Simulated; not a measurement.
# CsN2O6, PBE: a self-consistent calculation at fixed positions

Program: an electronic-structure code (development build), plane waves with its own PAW datasets. The cell is a crystal's, with a point defect. It was generated, and needn't be a real material.

## Input

Lengths are in Å, energies in eV and positions fractional. Keys for the starting density, mixing and convergence are left out.

```yaml
crystal:
  lattice:
    - [5.936503, -0.015781, -0.042496]
    - [-0.013904, 5.192939, 0.031687]
    - [-0.036242, 0.030671, 5.144758]
  atoms:
    - { symbol: Cs, position: [0.99884, 0.505589, 0.599899] }
    - { symbol: "N", position: [0.0163, 0.008294, 0.000492] }
    - { symbol: "N", position: [0.50945, 0.48844, 0.00466] }
    - { symbol: O, position: [0.1686, 0.997885, 0.869702] }
    - { symbol: O, position: [0.807591, 0.996354, 0.886836] }
    - { symbol: O, position: [0.665453, 0.5018, 0.138929] }
    - { symbol: O, position: [0.318189, 0.486289, 0.122151] }
    - { symbol: O, position: [0.996801, 0.014531, 0.238054] }
    - { symbol: O, position: [0.516424, 0.496801, 0.748379] }
kpoints:
  mp_grid: { grid: [3, 4, 4], shift: [0.0, 0.5, 0.5] }
magnetization:
  spin_polarized: false
scf:
  occupations: { method: fermi_dirac }
  lower_state_search: "off"
hamiltonian:
  pseudopotentials: { kind: paw }
  xc: pbe
basis:
  ecutwfc: 420
```

## Result

- Free energy: -9832.7380 eV per cell, -1092.5264 eV per atom (its zero depends on the PAW datasets)
- Energy extrapolated to zero smearing: -9832.6317 eV per cell
- Valence electrons: 55
- k-points at the start of the run: 24
- Spin: not polarised

Electrons near each atom are the smooth valence density's integral over a sphere (radii in Å: Cs 1.40, N 1.02, O 0.95). The spheres may overlap, only waves up to 11 Å⁻¹ are summed, and the values aren't ionic charges.

| Atom | Electrons |
|---|---|
| Cs 1 | 6.71 |
| N 2 | 7.00 |
| N 3 | 6.81 |
| O 4 | 6.21 |
| O 5 | 5.70 |
| O 6 | 6.17 |
| O 7 | 5.84 |
| O 8 | 5.97 |
| O 9 | 5.78 |

Long-wave Fourier components of the smooth valence density, as its integral over the cell times exp(-iG·r), in electrons:

| h k l | d, Å | Re | Im |
|---|---|---|---|
| 1 0 0 | 5.936 | 6.00 | 0.66 |
| 0 1 0 | 5.193 | -5.96 | -1.12 |
| 0 0 1 | 5.144 | 18.6 | 2.99 |
| 1 -1 0 | 3.918 | 21.7 | -0.53 |
| 1 0 -1 | 3.915 | -3.19 | 0.79 |
| 1 1 0 | 3.898 | 20.7 | -0.32 |
| 1 0 1 | 3.861 | -3.53 | -1.01 |
| 0 1 1 | 3.677 | 3.41 | 1.01 |
| 0 1 -1 | 3.633 | 4.99 | -2.43 |
| 1 -1 -1 | 3.145 | 13.7 | 3.10 |
| 1 1 -1 | 3.107 | 13.9 | 2.69 |
| 1 1 1 | 3.107 | 14.0 | -1.53 |
| 1 -1 1 | 3.090 | 15.6 | -2.18 |
| 2 0 0 | 2.968 | 6.49 | -2.90 |

This state isn't known to be the ground state.
